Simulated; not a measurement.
# Zn3Sb2, a composed functional: a self-consistent calculation at fixed positions

Program: an electronic-structure code (development build), plane waves with its own PAW datasets. The cell is a known structure type with other elements put in, at an estimated volume, with no exact symmetry. It was generated, and needn't be a real material.

## Input

Lengths are in Å, energies in eV and positions fractional. Keys for the starting density, mixing and convergence are left out.

```yaml
crystal:
  lattice:
    - [4.54222628, -0.00076571, 0.00026482]
    - [-2.2717757, 3.93412547, 0.00045427]
    - [0.00041856, 0.0010712, 7.18106478]
  atoms:
    - { symbol: Zn, position: [0.3584, 0.705732, 0.639313] }
    - { symbol: Zn, position: [0.674737, 0.331917, 0.384994] }
    - { symbol: Sb, position: [0.298778, 0.662198, 0.223845] }
    - { symbol: Sb, position: [0.664942, 0.34961, 0.765433] }
    - { symbol: Zn, position: [0.994957, 0.012113, 0.016844] }
kpoints:
  mp_grid: { grid: [5, 5, 3], shift: [0.0, 0.0, 0.5] }
magnetization:
  spin_polarized: false
scf:
  occupations: { method: fermi_dirac }
  lower_state_search: "off"
hamiltonian:
  pseudopotentials: { kind: paw }
  xc: { exchange: { pbe: 0.86, rpw86: 0.14 }, correlation: vwn5 }
basis:
  ecutwfc: 420
```

## Result

- Free energy: -23170.6937 eV per cell, -4634.1387 eV per atom (its zero depends on the PAW datasets)
- Energy extrapolated to zero smearing: -23170.6550 eV per cell
- Valence electrons: 66
- k-points at the start of the run: 38
- Spin: not polarised

Electrons near each atom are the smooth valence density's integral over a sphere (radii in Å: Zn 1.40, Sb 1.40). The spheres may overlap, only waves up to 11 Å⁻¹ are summed, and the values aren't ionic charges.

| Atom | Electrons |
|---|---|
| Zn 1 | 11.11 |
| Zn 2 | 11.11 |
| Sb 3 | 13.12 |
| Sb 4 | 13.16 |
| Zn 5 | 10.93 |

Long-wave Fourier components of the smooth valence density, as its integral over the cell times exp(-iG·r), in electrons:

| h k l | d, Å | Re | Im |
|---|---|---|---|
| 0 0 1 | 7.181 | -0.90 | 0.13 |
| 1 -1 0 | 3.934 | -12.6 | -0.87 |
| 0 1 0 | 3.934 | -9.80 | 0.58 |
| 1 0 0 | 3.933 | -9.59 | 0.39 |
| 0 0 2 | 3.591 | -11.1 | -3.22 |
| 0 1 1 | 3.450 | 16.8 | -0.32 |
| 1 -1 -1 | 3.450 | 8.71 | 1.43 |
| 1 -1 1 | 3.450 | 20.4 | 3.04 |
| 1 0 1 | 3.450 | 7.69 | -6.69 |
| 0 1 -1 | 3.450 | 8.13 | 0.83 |
| 1 0 -1 | 3.449 | 21.8 | 2.72 |
| 0 1 2 | 2.652 | 33.5 | -5.81 |
| 1 -1 -2 | 2.652 | -0.39 | 0.75 |
| 1 0 2 | 2.652 | -2.29 | 2.33 |

This state isn't known to be the ground state.
